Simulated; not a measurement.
# Cl10Sm2, r2SCAN: a self-consistent calculation at fixed positions

Program: an electronic-structure code (development build), plane waves with its own PAW datasets. The cell is a known structure type with other elements put in, at an estimated volume. It was generated, and needn't be a real material.

## Input

Lengths are in Å, energies in eV and positions fractional. Keys for the starting density, mixing and convergence are left out.

```yaml
crystal:
  lattice:
    - [4.038734, 5.751522, 0.0]
    - [4.038734, -5.751522, 0.0]
    - [2.249985, 0.0, -8.168519]
  atoms:
    - { symbol: Cl, position: [0.2885, 0.7115, 0.75] }
    - { symbol: Cl, position: [0.7115, 0.2885, 0.25] }
    - { symbol: Cl, position: [0.3818, 0.2544, 0.6635] }
    - { symbol: Cl, position: [0.7456, 0.6182, 0.8365] }
    - { symbol: Cl, position: [0.6182, 0.7456, 0.3365] }
    - { symbol: Cl, position: [0.2544, 0.3818, 0.1635] }
    - { symbol: Cl, position: [0.1234, 0.8654, 0.4376] }
    - { symbol: Cl, position: [0.1346, 0.8766, 0.0624] }
    - { symbol: Cl, position: [0.8766, 0.1346, 0.5624] }
    - { symbol: Cl, position: [0.8654, 0.1234, 0.9376] }
    - { symbol: Sm, position: [0.0717, 0.9283, 0.75] }
    - { symbol: Sm, position: [0.9283, 0.0717, 0.25] }
kpoints:
  mp_grid: { grid: [3, 3, 3], shift: [0.5, 0.5, 0.5] }
magnetization:
  spin_polarized: false
scf:
  occupations: { method: fermi_dirac }
  lower_state_search: standard
hamiltonian:
  pseudopotentials: { kind: paw }
  xc: r2scan
basis:
  ecutwfc: 500
```

## Result

- Free energy: -27358.4917 eV per cell, -2279.8743 eV per atom (its zero depends on the PAW datasets)
- Energy extrapolated to zero smearing: -27358.2433 eV per cell
- Valence electrons: 102
- k-points at the start of the run: 10
- Spin: not polarised

Electrons near each atom are the smooth valence density's integral over a sphere (radii in Å: Cl 1.28, Sm 1.40). The spheres may overlap, only waves up to 11 Å⁻¹ are summed, and the values aren't ionic charges.

| Atom | Electrons |
|---|---|
| Cl 1 | 6.10 |
| Cl 2 | 6.10 |
| Cl 3 | 6.12 |
| Cl 4 | 6.12 |
| Cl 5 | 6.12 |
| Cl 6 | 6.12 |
| Cl 7 | 6.15 |
| Cl 8 | 6.15 |
| Cl 9 | 6.15 |
| Cl 10 | 6.15 |
| Sm 11 | 13.71 |
| Sm 12 | 13.71 |

Long-wave Fourier components of the smooth valence density, as its integral over the cell times exp(-iG·r), in electrons:

| h k l | d, Å | Re | Im |
|---|---|---|---|
| 0 1 0 | 6.449 | 28.6 | 0.00 |
| 1 0 0 | 6.449 | 28.6 | 0.00 |
| 1 -1 0 | 5.752 | 20.6 | 0.00 |
| 0 1 1 | 5.709 | -16.5 | 0.00 |
| 1 0 1 | 5.709 | 16.5 | 0.00 |
| 1 -1 1 | 4.703 | 18.5 | 0.00 |
| 1 -1 -1 | 4.703 | -18.5 | 0.00 |
| 0 1 -1 | 4.594 | 8.28 | 0.00 |
| 1 0 -1 | 4.594 | -8.28 | 0.00 |
| 0 0 2 | 4.084 | -26.5 | 0.00 |
| 1 1 0 | 3.894 | 36.1 | 0.00 |
| 0 1 2 | 3.855 | -18.3 | 0.00 |
| 1 0 2 | 3.855 | -18.3 | 0.00 |
| 1 -2 0 | 3.440 | -5.23 | 0.00 |

This state isn't known to be the ground state.
